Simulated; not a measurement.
# Sr2CuO2Cl2, a composed functional: a self-consistent calculation at fixed positions

Program: an electronic-structure code (development build), plane waves with its own PAW datasets. The cell is strained, with displaced atoms. It was generated, and needn't be a real material.

## Input

Lengths are in Å, energies in eV and positions fractional. Keys for the starting density, mixing and convergence are left out.

```yaml
crystal:
  lattice:
    - [0.023967, 3.968619, -0.005651]
    - [3.935881, 0.023967, -0.000421]
    - [1.980751, 2.007394, -7.780137]
  atoms:
    - { symbol: Sr, position: [0.414409, 0.367015, 0.214285] }
    - { symbol: Sr, position: [0.562671, 0.613328, 0.795497] }
    - { symbol: Cu, position: [0.994912, 0.999047, 0.001778] }
    - { symbol: O, position: [0.499995, 0.040298, 0.979713] }
    - { symbol: O, position: [0.009142, 0.509497, 0.998232] }
    - { symbol: Cl, position: [0.15803, 0.201499, 0.6476] }
    - { symbol: Cl, position: [0.826365, 0.79983, 0.384153] }
kpoints:
  mp_grid: { grid: [3, 3, 2], shift: [0, 0, 0] }
magnetization:
  spin_polarized: false
scf:
  occupations: { method: fermi_dirac, width: 0.0306 }
hamiltonian:
  pseudopotentials: { kind: paw }
  xc:
    exchange: pbe
    correlation: pbe
    exx: { coeff: 0.274, omega: 0.213 }
basis:
  ecutwfc: 420
```

## Result

The hybrid ran on the mesh above. Its free energy and density were then corrected to a 5×5×3 mesh, by adding the change that a PBE run showed between the two meshes.

- Free energy: -17022.2919 eV per cell, -2431.7560 eV per atom (its zero depends on the PAW datasets)
- Valence electrons: 65
- k-points at the start of the run: 10
- Spin: not polarised

Electrons near each atom are the smooth valence density's integral over a sphere (radii in Å: Sr 1.40, Cu 1.40, O 0.95, Cl 1.28). The spheres may overlap, only waves up to 11 Å⁻¹ are summed, and the values aren't ionic charges.

| Atom | Electrons |
|---|---|
| Sr 1 | 8.04 |
| Sr 2 | 8.16 |
| Cu 3 | 19.00 |
| O 4 | 5.71 |
| O 5 | 5.71 |
| Cl 6 | 6.30 |
| Cl 7 | 6.27 |

Long-wave Fourier components of the smooth valence density, as the integral over the cell of the density times exp(-iG·r), in electrons:

| h k l | d, Å | Re | Im |
|---|---|---|---|
| 0 0 1 | 7.777 | 25.5 | 1.40 |
| 0 0 2 | 3.889 | 14.9 | 1.86 |
| 1 0 1 | 3.848 | 10.8 | -1.07 |
| 1 0 0 | 3.843 | 9.96 | -0.30 |
| 0 1 1 | 3.816 | 10.3 | -1.28 |
| 0 1 0 | 3.815 | 10.1 | -1.42 |
| 1 0 2 | 3.156 | 13.6 | -0.19 |
| 1 0 -1 | 3.147 | 9.43 | 0.10 |
| 0 1 2 | 3.135 | 10.2 | 1.39 |
| 0 1 -1 | 3.135 | 12.4 | -1.32 |
| 1 1 1 | 2.812 | 20.4 | 1.92 |
| 1 -1 0 | 2.778 | 19.7 | -0.32 |
| 1 1 2 | 2.646 | 2.91 | 1.34 |
| 1 1 0 | 2.642 | 4.22 | 2.22 |

This state isn't known to be the ground state.
